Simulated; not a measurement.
# P2Nb2O6, PBE: a self-consistent calculation at fixed positions

Program: an electronic-structure code (development build), plane waves with its own PAW datasets. The cell is a known structure type with other elements put in, at an estimated volume. It was generated, and needn't be a real material.

## Input

Lengths are in Å, energies in eV and positions fractional. Keys for the starting density, mixing and convergence are left out.

```yaml
crystal:
  lattice:
    - [5.325533, 0.0, 0.0]
    - [-2.662766, 4.612048, 0.0]
    - [-2.662766, 1.537349, 4.780359]
  atoms:
    - { symbol: P, position: [0.2806, 0.7194, 0.8418] }
    - { symbol: P, position: [0.7806, 0.2194, 0.3418] }
    - { symbol: Nb, position: [0.999, 0.001, 0.997] }
    - { symbol: Nb, position: [0.499, 0.501, 0.497] }
    - { symbol: O, position: [0.11001, 0.28051, 0.1875] }
    - { symbol: O, position: [0.71949, 0.642, 0.1875] }
    - { symbol: O, position: [0.358, 0.88999, 0.1875] }
    - { symbol: O, position: [0.21949, 0.38999, 0.6875] }
    - { symbol: O, position: [0.858, 0.78051, 0.6875] }
    - { symbol: O, position: [0.61001, 0.142, 0.6875] }
kpoints:
  mp_grid: { grid: [4, 4, 4], shift: [0.0, 0.0, 0.0] }
magnetization:
  spin_polarized: false
scf:
  occupations: { method: methfessel_paxton, width: 0.0183 }
  lower_state_search: "off"
hamiltonian:
  pseudopotentials: { kind: paw }
  xc: pbe
basis:
  ecutwfc: 420
```

## Result

- Free energy: -14017.1499 eV per cell, -1401.7150 eV per atom (its zero depends on the PAW datasets)
- Energy extrapolated to zero smearing: -14017.1498 eV per cell
- Valence electrons: 72
- k-points at the start of the run: 13
- Spin: not polarised

Electrons near each atom are the smooth valence density's integral over a sphere (radii in Å: P 1.39, Nb 1.40, O 0.95). The spheres may overlap, only waves up to 11 Å⁻¹ are summed, and the values aren't ionic charges.

| Atom | Electrons |
|---|---|
| P 1 | 4.22 |
| P 2 | 4.22 |
| Nb 3 | 11.91 |
| Nb 4 | 11.91 |
| O 5 | 5.70 |
| O 6 | 5.70 |
| O 7 | 5.70 |
| O 8 | 5.70 |
| O 9 | 5.70 |
| O 10 | 5.70 |

Long-wave Fourier components of the smooth valence density, as its integral over the cell times exp(-iG·r), in electrons:

| h k l | d, Å | Re | Im |
|---|---|---|---|
| 1 0 -1 | 3.879 | 16.0 | -4.18 |
| 1 -1 0 | 3.879 | 16.0 | 4.18 |
| 0 1 1 | 3.879 | 16.0 | 4.18 |
| 0 1 -1 | 2.831 | 11.0 | 2.73 |
| 1 0 1 | 2.831 | 11.0 | -2.73 |
| 1 -1 -2 | 2.831 | 11.0 | 2.73 |
| 2 -1 -1 | 2.663 | 2.71 | 0.00 |
| 1 1 0 | 2.663 | 2.71 | 0.00 |
| 1 -2 -1 | 2.663 | 2.71 | 0.00 |
| 0 0 2 | 2.390 | -6.12 | -13.9 |
| 2 -1 -2 | 2.326 | -16.0 | 6.67 |
| 1 1 1 | 2.326 | -16.0 | -6.67 |
| 1 1 -1 | 2.326 | 16.0 | -6.67 |
| 1 -2 0 | 2.326 | -16.0 | -6.67 |

This state isn't known to be the ground state.
